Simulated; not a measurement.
# TmS, PBE: a self-consistent calculation at fixed positions

Program: an electronic-structure code (development build), plane waves with its own PAW datasets. The cell is a known structure type with other elements put in, at an estimated volume. It was generated, and needn't be a real material.

## Input

Lengths are in Å, energies in eV and positions fractional. Keys for the starting density, mixing and convergence are left out.

```yaml
crystal:
  lattice:
    - [0.0, 2.689673, 2.689673]
    - [2.689673, 0.0, 2.689673]
    - [2.689673, 2.689673, 0.0]
  atoms:
    - { symbol: Tm, position: [0.0, 0.0, 0.0] }
    - { symbol: S, position: [0.5, 0.5, 0.5] }
kpoints:
  mp_grid: { grid: [6, 6, 6], shift: [0.0, 0.0, 0.0] }
magnetization:
  spin_polarized: false
scf:
  occupations: { method: cold, width: 0.0384 }
  lower_state_search: "off"
hamiltonian:
  pseudopotentials: { kind: paw }
  xc: pbe
basis:
  ecutwfc: 420
```

## Result

- Free energy: -13817.4720 eV per cell, -6908.7360 eV per atom (its zero depends on the PAW datasets)
- Energy extrapolated to zero smearing: -13817.4746 eV per cell
- Valence electrons: 29
- k-points at the start of the run: 16
- Spin: not polarised

Electrons near each atom are the smooth valence density's integral over a sphere (radii in Å: Tm 1.40, S 1.32). The spheres may overlap, only waves up to 11 Å⁻¹ are summed, and the values aren't ionic charges.

| Atom | Electrons |
|---|---|
| Tm 1 | 21.09 |
| S 2 | 5.59 |

Long-wave Fourier components of the smooth valence density, as its integral over the cell times exp(-iG·r), in electrons:

| h k l | d, Å | Re | Im |
|---|---|---|---|
| 0 0 1 | 3.106 | 13.3 | 0.00 |
| 0 1 0 | 3.106 | 13.3 | 0.00 |
| 1 0 0 | 3.106 | 13.3 | 0.00 |
| 1 1 1 | 3.106 | 13.3 | 0.00 |
| 0 1 1 | 2.690 | 17.0 | 0.00 |
| 1 0 1 | 2.690 | 17.0 | 0.00 |
| 1 1 0 | 2.690 | 17.0 | 0.00 |
| 0 1 -1 | 1.902 | 11.7 | 0.00 |
| 1 0 -1 | 1.902 | 11.7 | 0.00 |
| 1 1 2 | 1.902 | 11.7 | 0.00 |
| 1 2 1 | 1.902 | 11.7 | 0.00 |
| 1 -1 0 | 1.902 | 11.7 | 0.00 |
| 2 1 1 | 1.902 | 11.7 | 0.00 |
| 0 1 2 | 1.622 | 9.04 | 0.00 |

This state isn't known to be the ground state.
